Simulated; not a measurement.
# Si8Ru4Pt4, r2SCAN: a self-consistent calculation at fixed positions

Program: an electronic-structure code (development build), plane waves with its own PAW datasets. The cell is a known structure type with other elements put in, then strained and with its atoms displaced. It was generated, and needn't be a real material.

## Input

Lengths are in Å, energies in eV and positions fractional. Keys for the starting density, mixing and convergence are left out.

```yaml
crystal:
  lattice:
    - [0.003338, -0.010394, 7.96025]
    - [3.943431, -0.006602, 0.001652]
    - [1.95756, 7.453629, -3.989027]
  atoms:
    - { symbol: Si, position: [0.62668, 0.172138, 0.577704] }
    - { symbol: Si, position: [0.049249, 0.751731, 0.40076] }
    - { symbol: Si, position: [0.366218, 0.774592, 0.414912] }
    - { symbol: Si, position: [0.986089, 0.196351, 0.595137] }
    - { symbol: Si, position: [0.083245, 0.469454, 0.143614] }
    - { symbol: Si, position: [0.938567, 0.595836, 0.867357] }
    - { symbol: Ru, position: [0.682294, 0.799885, 0.39589] }
    - { symbol: Ru, position: [0.338368, 0.156923, 0.611238] }
    - { symbol: Ru, position: [0.25845, 0.982479, 0.993463] }
    - { symbol: Ru, position: [0.738594, 0.976938, 0.995633] }
    - { symbol: Pt, position: [0.363965, 0.379678, 0.273576] }
    - { symbol: Pt, position: [0.088728, 0.650247, 0.719851] }
    - { symbol: Pt, position: [0.591173, 0.608668, 0.68768] }
    - { symbol: Pt, position: [0.91113, 0.392197, 0.277375] }
    - { symbol: Si, position: [0.580424, 0.462448, 0.15956] }
    - { symbol: Si, position: [0.431099, 0.581868, 0.855699] }
kpoints:
  mp_grid: { grid: [3, 5, 3], shift: [0.5, 0.5, 0.0] }
magnetization:
  spin_polarized: false
scf:
  occupations: { method: fermi_dirac }
  lower_state_search: "off"
hamiltonian:
  pseudopotentials: { kind: paw }
  xc: r2scan
basis:
  ecutwfc: 500
```

## Result

- Free energy: -78817.1343 eV per cell, -4926.0709 eV per atom (its zero depends on the PAW datasets)
- Energy extrapolated to zero smearing: -78816.9723 eV per cell
- Valence electrons: 168
- k-points at the start of the run: 23
- Spin: not polarised

Electrons near each atom are the smooth valence density's integral over a sphere (radii in Å: Si 1.40, Ru 1.40, Pt 1.40). The spheres may overlap, only waves up to 11 Å⁻¹ are summed, and the values aren't ionic charges.

| Atom | Electrons |
|---|---|
| Si 1 | 4.25 |
| Si 2 | 4.45 |
| Si 3 | 4.60 |
| Si 4 | 4.16 |
| Si 5 | 5.05 |
| Si 6 | 4.18 |
| Ru 7 | 15.16 |
| Ru 8 | 15.33 |
| Ru 9 | 14.92 |
| Ru 10 | 14.84 |
| Pt 11 | 17.93 |
| Pt 12 | 17.83 |
| Pt 13 | 17.86 |
| Pt 14 | 17.86 |
| Si 15 | 3.85 |
| Si 16 | 3.79 |

Long-wave Fourier components of the smooth valence density, as its integral over the cell times exp(-iG·r), in electrons:

| h k l | d, Å | Re | Im |
|---|---|---|---|
| 0 0 1 | 7.452 | -11.1 | -0.14 |
| 1 0 -1 | 7.029 | -0.24 | 1.27 |
| 1 0 0 | 7.014 | -10.3 | -3.57 |
| 1 0 -2 | 4.219 | 5.76 | -0.90 |
| 1 0 1 | 4.210 | 17.5 | -4.68 |
| 2 0 -1 | 3.980 | -48.7 | -6.22 |
| 0 1 0 | 3.815 | -9.27 | 7.54 |
| 0 1 1 | 3.809 | -2.21 | 6.25 |
| 0 0 2 | 3.726 | -16.2 | -4.10 |
| 1 1 0 | 3.535 | -22.8 | 0.06 |
| 1 -1 -1 | 3.532 | -26.9 | 2.98 |
| 2 0 -2 | 3.514 | -28.7 | 3.24 |
| 2 0 0 | 3.507 | -13.3 | 1.07 |
| 1 1 -1 | 3.199 | 12.5 | -3.06 |

This state isn't known to be the ground state.
